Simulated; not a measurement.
# As4Pa2, PBEsol: a self-consistent calculation at fixed positions

Program: an electronic-structure code (development build), plane waves with its own PAW datasets. The cell is disordered. It was generated, and needn't be a real material.

## Input

Lengths are in Å, energies in eV and positions fractional. Keys for the starting density, mixing and convergence are left out.

```yaml
crystal:
  lattice:
    - [4.889697, -1.041692, 0.326954]
    - [0.005246, 5.293795, -0.481838]
    - [1.439943, 0.066719, 5.584853]
  atoms:
    - { symbol: As, position: [0.881328, 0.99173, 0.410578] }
    - { symbol: As, position: [0.570458, 0.854902, 0.12847] }
    - { symbol: As, position: [0.371342, 0.063811, 0.52984] }
    - { symbol: As, position: [0.861698, 0.560293, 0.190998] }
    - { symbol: Pa, position: [0.359847, 0.300281, 0.021537] }
    - { symbol: Pa, position: [0.048716, 0.51825, 0.629332] }
kpoints:
  mp_grid: { grid: [4, 4, 4], shift: [0.5, 0.5, 0.0] }
magnetization:
  spin_polarized: false
scf:
  occupations: { method: fermi_dirac }
  lower_state_search: "off"
hamiltonian:
  pseudopotentials: { kind: paw }
  xc: pbesol
basis:
  ecutwfc: 420
```

## Result

- Free energy: -46185.4472 eV per cell, -7697.5745 eV per atom (its zero depends on the PAW datasets)
- Energy extrapolated to zero smearing: -46185.2629 eV per cell
- Valence electrons: 86
- k-points at the start of the run: 32
- Spin: not polarised

Electrons near each atom are the smooth valence density's integral over a sphere (radii in Å: As 1.40, Pa 1.40). The spheres may overlap, only waves up to 11 Å⁻¹ are summed, and the values aren't ionic charges.

| Atom | Electrons |
|---|---|
| As 1 | 14.22 |
| As 2 | 14.18 |
| As 3 | 14.22 |
| As 4 | 14.22 |
| Pa 5 | 9.73 |
| Pa 6 | 9.67 |

Long-wave Fourier components of the smooth valence density, as its integral over the cell times exp(-iG·r), in electrons:

| h k l | d, Å | Re | Im |
|---|---|---|---|
| 0 0 1 | 5.494 | -7.28 | -20.7 |
| 0 1 0 | 5.194 | 8.90 | 3.05 |
| 1 0 0 | 4.677 | -0.07 | 5.45 |
| 1 0 1 | 4.233 | 5.36 | 4.53 |
| 1 -1 0 | 3.881 | -1.71 | -4.27 |
| 0 1 -1 | 3.798 | -26.8 | 8.62 |
| 0 1 1 | 3.751 | -6.45 | 1.37 |
| 1 -1 1 | 3.636 | 6.15 | -0.54 |
| 1 1 0 | 3.176 | -28.2 | 0.11 |
| 1 0 -1 | 3.133 | -26.1 | 5.56 |
| 1 1 1 | 3.014 | -9.74 | 2.08 |
| 1 -1 -1 | 2.846 | -1.31 | 8.59 |
| 1 0 2 | 2.750 | -11.2 | -1.78 |
| 0 0 2 | 2.747 | 9.04 | -15.8 |

This state isn't known to be the ground state.
